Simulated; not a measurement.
# RuO3Bi, LDA +U with spin-orbit coupling: a self-consistent calculation at fixed positions

Program: an electronic-structure code (development build), plane waves with its own PAW datasets. The cell is a known structure type with other elements put in, at an estimated volume, with no exact symmetry. It was generated, and needn't be a real material.

## Input

Lengths are in Å, energies in eV and positions fractional. Keys for the starting density, mixing and convergence are left out.

```yaml
crystal:
  lattice:
    - [4.17047777, 0.0, 0.0]
    - [0.0, 4.17047777, 0.0]
    - [0.0, 0.0, 4.17047777]
  atoms:
    - { symbol: Ru, position: [0.0074304, 0.987116617, 0.97928483] }
    - { symbol: O, position: [0.501007232, 0.989011181, 0.997510888] }
    - { symbol: O, position: [0.00226829, 0.496697819, 0.006240115] }
    - { symbol: O, position: [0.994070387, 0.992344626, 0.517171127] }
    - { symbol: Bi, position: [0.521989684, 0.483894352, 0.49894302] }
kpoints:
  mp_grid: { grid: [4, 4, 4], shift: [0.5, 0.5, 0.5] }
magnetization:
  noncollinear: true
  spin_orbit: true
scf:
  occupations: { method: fermi_dirac, width: 0.0635 }
hamiltonian:
  pseudopotentials: { kind: paw_fr }
  xc: lda
  hubbard:
    projectors: all-electron-ortho-atomic
    sites: [{ species: Ru, l: d, u: 1.96, j: 0.4 }]
    double_counting: amf
basis:
  ecutwfc: 420
```

## Result

- Free energy: -19546.6400 eV per cell, -3909.3280 eV per atom (its zero depends on the PAW datasets)
- Energy extrapolated to zero smearing: -19546.6005 eV per cell
- Valence electrons: 49
- k-points at the start of the run: 32
- Spin: spinor wavefunctions, with every site's spin moment under 0.01 μB

Electrons near each atom are the smooth valence density's integral over a sphere (radii in Å: Ru 1.40, O 0.95, Bi 1.40). The spheres may overlap, only waves up to 11 Å⁻¹ are summed, and the values aren't ionic charges.

| Atom | Electrons |
|---|---|
| Ru 1 | 15.22 |
| O 2 | 5.51 |
| O 3 | 5.51 |
| O 4 | 5.54 |
| Bi 5 | 12.49 |

Eigenvalues of the Hubbard occupation matrices (spin and orbital together):

- Ru 1 4d: 0.37 0.37 0.37 0.37 0.71 0.71 0.88 0.88 0.88 0.88

Long-wave Fourier components of the smooth valence density, as its integral over the cell times exp(-iG·r), in electrons:

| h k l | d, Å | Re | Im |
|---|---|---|---|
| 0 0 1 | 4.170 | 6.72 | 1.91 |
| 0 1 0 | 4.170 | 6.76 | 0.42 |
| 1 0 0 | 4.170 | 6.85 | 1.01 |
| 0 1 1 | 2.949 | 12.4 | 3.52 |
| 0 1 -1 | 2.949 | 12.6 | -0.46 |
| 1 0 1 | 2.949 | 12.5 | -0.18 |
| 1 0 -1 | 2.949 | 12.4 | -3.20 |
| 1 1 0 | 2.949 | 12.6 | 0.11 |
| 1 -1 0 | 2.949 | 12.3 | -2.58 |
| 1 1 1 | 2.408 | -9.58 | 1.36 |
| 1 1 -1 | 2.408 | -9.44 | -1.54 |
| 1 -1 1 | 2.408 | -9.28 | 2.35 |
| 1 -1 -1 | 2.408 | -9.54 | -0.55 |
| 0 0 2 | 2.085 | 20.0 | 0.82 |

A later search on this cell and these settings reached a lower state, so the state above isn't the ground state.
